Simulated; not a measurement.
# S2Sr2Rb2, a composed functional: a self-consistent calculation at fixed positions

Program: an electronic-structure code (development build), plane waves with its own PAW datasets. The cell is a known structure type with other elements put in, at an estimated volume. It was generated, and needn't be a real material.

## Input

Lengths are in Å, energies in eV and positions fractional. Keys for the starting density, mixing and convergence are left out.

```yaml
crystal:
  lattice:
    - [4.995851, 0.0, 0.0]
    - [0.0, 4.995851, 0.0]
    - [0.0, 0.0, 8.140927]
  atoms:
    - { symbol: S, position: [0.25, 0.25, 0.21] }
    - { symbol: S, position: [0.75, 0.75, 0.79] }
    - { symbol: Sr, position: [0.75, 0.25, 0.0] }
    - { symbol: Sr, position: [0.25, 0.75, 0.0] }
    - { symbol: Rb, position: [0.25, 0.25, 0.65] }
    - { symbol: Rb, position: [0.75, 0.75, 0.35] }
kpoints:
  mp_grid: { grid: [4, 4, 3], shift: [0.0, 0.0, 0.0] }
magnetization:
  spin_polarized: false
scf:
  occupations: { method: fermi_dirac, width: 0.0108 }
  lower_state_search: "off"
hamiltonian:
  pseudopotentials: { kind: paw }
  xc:
    exchange: { pbe: { weight: 1.0, kappa: 0.483, mu: 0.1119 } }
    correlation: pbesol
basis:
  ecutwfc: 420
```

## Result

- Free energy: -15147.0020 eV per cell, -2524.5003 eV per atom (its zero depends on the PAW datasets)
- Energy extrapolated to zero smearing: -15147.0005 eV per cell
- Valence electrons: 50
- k-points at the start of the run: 12
- Spin: not polarised

Electrons near each atom are the smooth valence density's integral over a sphere (radii in Å: S 1.32, Sr 1.40, Rb 1.40). The spheres may overlap, only waves up to 11 Å⁻¹ are summed, and the values aren't ionic charges.

| Atom | Electrons |
|---|---|
| S 1 | 5.23 |
| S 2 | 5.23 |
| Sr 3 | 8.12 |
| Sr 4 | 8.12 |
| Rb 5 | 7.46 |
| Rb 6 | 7.46 |

Long-wave Fourier components of the smooth valence density, as its integral over the cell times exp(-iG·r), in electrons:

| h k l | d, Å | Re | Im |
|---|---|---|---|
| 0 0 1 | 8.141 | 11.0 | 0.00 |
| 0 1 1 | 4.258 | 1.40 | 0.00 |
| 0 1 -1 | 4.258 | -1.40 | 0.00 |
| 1 0 1 | 4.258 | 1.40 | 0.00 |
| 1 0 -1 | 4.258 | -1.40 | 0.00 |
| 0 0 2 | 4.071 | 2.00 | 0.00 |
| 1 1 0 | 3.533 | -5.96 | 0.00 |
| 1 -1 0 | 3.533 | 5.96 | 0.00 |
| 1 1 1 | 3.241 | 13.9 | 0.00 |
| 1 1 -1 | 3.241 | 13.9 | 0.00 |
| 1 -1 1 | 3.241 | -13.9 | 0.00 |
| 1 -1 -1 | 3.241 | -13.9 | 0.00 |
| 0 1 2 | 3.156 | -11.1 | 0.00 |
| 0 1 -2 | 3.156 | 11.1 | 0.00 |

This state isn't known to be the ground state.
